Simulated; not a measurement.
# Au2La2Sn4, r2SCAN: a self-consistent calculation at fixed positions

Program: an electronic-structure code (development build), plane waves with its own PAW datasets. The cell is a known structure type with other elements put in, at an estimated volume. It was generated, and needn't be a real material.

## Input

Lengths are in Å, energies in eV and positions fractional. Keys for the starting density, mixing and convergence are left out.

```yaml
crystal:
  lattice:
    - [4.292879, 0.0, 0.0]
    - [0.0, 4.292879, 0.0]
    - [0.0, 0.0, 10.623374]
  atoms:
    - { symbol: Au, position: [0.75, 0.25, 0.0] }
    - { symbol: Au, position: [0.25, 0.75, 0.0] }
    - { symbol: La, position: [0.25, 0.25, 0.7651] }
    - { symbol: La, position: [0.75, 0.75, 0.2349] }
    - { symbol: Sn, position: [0.25, 0.25, 0.322] }
    - { symbol: Sn, position: [0.75, 0.75, 0.678] }
    - { symbol: Sn, position: [0.75, 0.25, 0.5] }
    - { symbol: Sn, position: [0.25, 0.75, 0.5] }
kpoints:
  mp_grid: { grid: [4, 4, 2], shift: [0.0, 0.0, 0.5] }
magnetization:
  spin_polarized: false
scf:
  occupations: { method: fermi_dirac }
  lower_state_search: "off"
hamiltonian:
  pseudopotentials: { kind: paw }
  xc: r2scan
basis:
  ecutwfc: 500
```

## Result

- Free energy: -63011.7669 eV per cell, -7876.4709 eV per atom (its zero depends on the PAW datasets)
- Energy extrapolated to zero smearing: -63011.6754 eV per cell
- Valence electrons: 116
- k-points at the start of the run: 6
- Spin: not polarised

Electrons near each atom are the smooth valence density's integral over a sphere (radii in Å: Au 1.40, La 1.40, Sn 1.40). The spheres may overlap, only waves up to 11 Å⁻¹ are summed, and the values aren't ionic charges.

| Atom | Electrons |
|---|---|
| Au 1 | 17.78 |
| Au 2 | 17.78 |
| La 3 | 8.25 |
| La 4 | 8.25 |
| Sn 5 | 12.51 |
| Sn 6 | 12.51 |
| Sn 7 | 12.49 |
| Sn 8 | 12.49 |

Long-wave Fourier components of the smooth valence density, as its integral over the cell times exp(-iG·r), in electrons:

| h k l | d, Å | Re | Im |
|---|---|---|---|
| 0 0 1 | 10.623 | 0.30 | 0.00 |
| 0 0 2 | 5.312 | 26.1 | 0.00 |
| 0 1 1 | 3.980 | -6.37 | 0.00 |
| 0 1 -1 | 3.980 | 6.37 | 0.00 |
| 1 0 1 | 3.980 | -6.37 | 0.00 |
| 1 0 -1 | 3.980 | 6.37 | 0.00 |
| 0 0 3 | 3.541 | 23.7 | 0.00 |
| 0 1 2 | 3.339 | 15.7 | 0.00 |
| 0 1 -2 | 3.339 | -15.7 | 0.00 |
| 1 0 2 | 3.339 | 15.7 | 0.00 |
| 1 0 -2 | 3.339 | -15.7 | 0.00 |
| 1 1 0 | 3.035 | 15.7 | 0.00 |
| 1 -1 0 | 3.035 | -15.7 | 0.00 |
| 1 1 1 | 2.919 | 13.2 | 0.00 |

This state isn't known to be the ground state.
